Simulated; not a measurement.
# Li2PbSiS4, BLYP: a self-consistent calculation at fixed positions

Program: an electronic-structure code (development build), plane waves with its own PAW datasets. The cell is strained, with displaced atoms. It was generated, and needn't be a real material.

## Input

Lengths are in Å, energies in eV and positions fractional. Keys for the starting density, mixing and convergence are left out.

```yaml
crystal:
  lattice:
    - [-3.294275, 3.221343, 3.808418]
    - [3.303139, -3.362833, 3.93405]
    - [3.391047, 3.459604, -3.926644]
  atoms:
    - { symbol: Li, position: [0.747139, 0.248329, 0.538749] }
    - { symbol: Li, position: [0.28475, 0.776686, 0.521508] }
    - { symbol: Pb, position: [0.495577, 0.523876, 0.031135] }
    - { symbol: Si, position: [0.035508, 0.999497, 0.030473] }
    - { symbol: S, position: [0.348308, 0.348029, 0.411882] }
    - { symbol: S, position: [0.665102, 0.088751, 0.018245] }
    - { symbol: S, position: [0.966559, 0.023738, 0.655077] }
    - { symbol: S, position: [0.022515, 0.676715, 0.008638] }
kpoints:
  mp_grid: { grid: [4, 4, 4], shift: [0.0, 0.0, 0.5] }
magnetization:
  spin_polarized: false
scf:
  occupations: { method: methfessel_paxton, width: 0.262 }
  lower_state_search: "off"
hamiltonian:
  pseudopotentials: { kind: paw }
  xc: blyp
basis:
  ecutwfc: 420
```

## Result

- Free energy: -16617.3962 eV per cell, -2077.1745 eV per atom (its zero depends on the PAW datasets)
- Energy extrapolated to zero smearing: -16617.3962 eV per cell
- Valence electrons: 48
- k-points at the start of the run: 32
- Spin: not polarised

Electrons near each atom are the smooth valence density's integral over a sphere (radii in Å: Li 1.40, Pb 1.40, Si 1.40, S 1.32). The spheres may overlap, only waves up to 11 Å⁻¹ are summed, and the values aren't ionic charges.

| Atom | Electrons |
|---|---|
| Li 1 | 2.87 |
| Li 2 | 2.55 |
| Pb 3 | 11.76 |
| Si 4 | 4.08 |
| S 5 | 5.44 |
| S 6 | 5.31 |
| S 7 | 5.37 |
| S 8 | 5.61 |

Long-wave Fourier components of the smooth valence density, as its integral over the cell times exp(-iG·r), in electrons:

| h k l | d, Å | Re | Im |
|---|---|---|---|
| 0 1 -1 | 5.147 | -5.97 | 0.35 |
| 0 1 0 | 5.069 | -3.95 | -1.26 |
| 1 0 -1 | 5.054 | -3.00 | -1.57 |
| 1 0 0 | 4.967 | -4.89 | -0.18 |
| 0 0 1 | 4.796 | 10.6 | -1.00 |
| 1 -1 0 | 4.659 | 9.86 | 1.39 |
| 1 1 -1 | 3.869 | 2.38 | 0.93 |
| 1 -1 -1 | 3.346 | 4.67 | 0.71 |
| 1 -1 1 | 3.338 | 3.26 | -2.05 |
| 1 1 -2 | 3.047 | 10.9 | 12.6 |
| 0 2 -1 | 3.017 | 9.19 | -9.33 |
| 1 1 0 | 2.977 | 12.8 | 6.09 |
| 2 0 -1 | 2.938 | 12.1 | -6.50 |
| 0 1 -2 | 2.845 | -7.46 | 3.02 |

This state isn't known to be the ground state.
